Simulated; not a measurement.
# Mg2Tm2, PBE +U: a self-consistent calculation at fixed positions

Program: an electronic-structure code (development build), plane waves with its own PAW datasets. The cell matches entry 1538871 of the Crystallography Open Database, at 0.972 times its volume per atom.

## Input

Lengths are in Å, energies in eV and positions fractional. Keys for the starting density, mixing and convergence are left out.

```yaml
crystal:
  lattice:
    - [3.71354128, 0.0, 3.71354128]
    - [0.0, 3.71354128, 0.0]
    - [3.71354128, 0.0, -3.71354128]
  atoms:
    - { symbol: Mg, position: [0.0, 0.0, 0.0] }
    - { symbol: Mg, position: [0.5, 0.0, 0.5] }
    - { symbol: Tm, position: [0.0, 0.5, 0.5], spin: 2.0 }
    - { symbol: Tm, position: [0.5, 0.5, 0.0], spin: -2.0 }
kpoints:
  mp_grid: { grid: [4, 5, 4], shift: [0.0, 0.5, 0.0] }
magnetization:
  spin_polarized: true
scf:
  occupations: { method: gaussian, width: 0.1967 }
hamiltonian:
  pseudopotentials: { kind: paw }
  xc: pbe
  hubbard:
    projectors: all-electron-ortho-atomic
    sites: [{ species: Tm, l: f, u_eff: 7.37 }]
basis:
  ecutwfc: 420
```

## Result

- Free energy: -29669.6621 eV per cell, -7417.4155 eV per atom (its zero depends on the PAW datasets)
- Energy extrapolated to zero smearing: -29669.6348 eV per cell
- Valence electrons: 66
- k-points at the start of the run: 42 (the crystal's symmetry wasn't imposed)
- Spin: collinear
- Total spin moment of the cell: about 0.0 μB

Electrons near each atom are the smooth valence density's integral over a sphere (radii in Å: Mg 1.40, Tm 1.40). The spheres may overlap, only waves up to 11 Å⁻¹ are summed, and the values aren't ionic charges. The spin moments are the program's own, from other spheres that don't overlap.

| Atom | Electrons | Spin moment, μB |
|---|---|---|
| Mg 1 | 9.04 | 0.00 |
| Mg 2 | 9.04 | 0.00 |
| Tm 3 | 21.05 | 1.03 |
| Tm 4 | 21.05 | -1.03 |

Long-wave Fourier components of the smooth valence density, as its integral over the cell times exp(-iG·r), in electrons:

| h k l | d, Å | Re | Im |
|---|---|---|---|
| 0 1 0 | 3.713 | -19.7 | 0.00 |
| 1 0 1 | 3.713 | -19.7 | 0.00 |
| 1 0 -1 | 3.713 | -19.7 | 0.00 |
| 0 0 2 | 2.626 | 42.5 | 0.00 |
| 1 1 1 | 2.626 | 42.5 | 0.00 |
| 1 1 -1 | 2.626 | 42.6 | 0.00 |
| 1 -1 1 | 2.626 | 42.5 | 0.00 |
| 1 -1 -1 | 2.626 | 42.6 | 0.00 |
| 2 0 0 | 2.626 | 42.5 | 0.00 |
| 0 1 2 | 2.144 | -13.3 | 0.00 |
| 0 1 -2 | 2.144 | -13.3 | 0.00 |
| 2 1 0 | 2.144 | -13.3 | 0.00 |
| 2 -1 0 | 2.144 | -13.3 | 0.00 |
| 0 2 0 | 1.857 | 32.8 | 0.00 |

This state isn't known to be the ground state. An open f shell has many self-consistent states, and a run often ends in a higher one.
